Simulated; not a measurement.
# SrGeO3, a composed functional: a self-consistent calculation at fixed positions

Program: an electronic-structure code (development build), plane waves with its own PAW datasets. The cell matches entry 1551294 of the Crystallography Open Database, at 0.985 times its volume per atom.

## Input

Lengths are in Å, energies in eV and positions fractional. Keys for the starting density, mixing and convergence are left out.

```yaml
crystal:
  lattice:
    - [3.773379, 0.0, 0.0]
    - [0.0, 3.773379, 0.0]
    - [0.0, 0.0, 3.773379]
  atoms:
    - { symbol: Sr, position: [0.0, 0.0, 0.0] }
    - { symbol: Ge, position: [0.5, 0.5, 0.5] }
    - { symbol: O, position: [0.0, 0.5, 0.5] }
    - { symbol: O, position: [0.5, 0.0, 0.5] }
    - { symbol: O, position: [0.5, 0.5, 0.0] }
kpoints:
  mp_grid: { grid: [5, 5, 5], shift: [0.0, 0.0, 0.0] }
magnetization:
  spin_polarized: false
scf:
  occupations: { method: fermi_dirac }
  lower_state_search: "off"
hamiltonian:
  pseudopotentials: { kind: paw }
  xc: { exchange: r2scan, correlation: pbe }
basis:
  ecutwfc: 500
```

## Result

- Free energy: -9567.7116 eV per cell, -1913.5423 eV per atom (its zero depends on the PAW datasets)
- Energy extrapolated to zero smearing: -9567.7116 eV per cell
- Valence electrons: 42
- k-points at the start of the run: 10
- Spin: not polarised

Electrons near each atom are the smooth valence density's integral over a sphere (radii in Å: Sr 1.40, Ge 1.40, O 0.95). The spheres may overlap, only waves up to 11 Å⁻¹ are summed, and the values aren't ionic charges.

| Atom | Electrons |
|---|---|
| Sr 1 | 8.12 |
| Ge 2 | 14.50 |
| O 3 | 5.85 |
| O 4 | 5.85 |
| O 5 | 5.85 |

Long-wave Fourier components of the smooth valence density, as its integral over the cell times exp(-iG·r), in electrons:

| h k l | d, Å | Re | Im |
|---|---|---|---|
| 0 0 1 | 3.773 | -9.72 | 0.00 |
| 0 1 0 | 3.773 | -9.72 | 0.00 |
| 1 0 0 | 3.773 | -9.72 | 0.00 |
| 0 1 1 | 2.668 | 8.60 | 0.00 |
| 0 1 -1 | 2.668 | 8.60 | 0.00 |
| 1 0 1 | 2.668 | 8.60 | 0.00 |
| 1 0 -1 | 2.668 | 8.60 | 0.00 |
| 1 1 0 | 2.668 | 8.60 | 0.00 |
| 1 -1 0 | 2.668 | 8.60 | 0.00 |
| 1 1 1 | 2.179 | 5.34 | 0.00 |
| 1 1 -1 | 2.179 | 5.34 | 0.00 |
| 1 -1 1 | 2.179 | 5.34 | 0.00 |
| 1 -1 -1 | 2.179 | 5.34 | 0.00 |
| 0 0 2 | 1.887 | 17.4 | 0.00 |

This state isn't known to be the ground state.
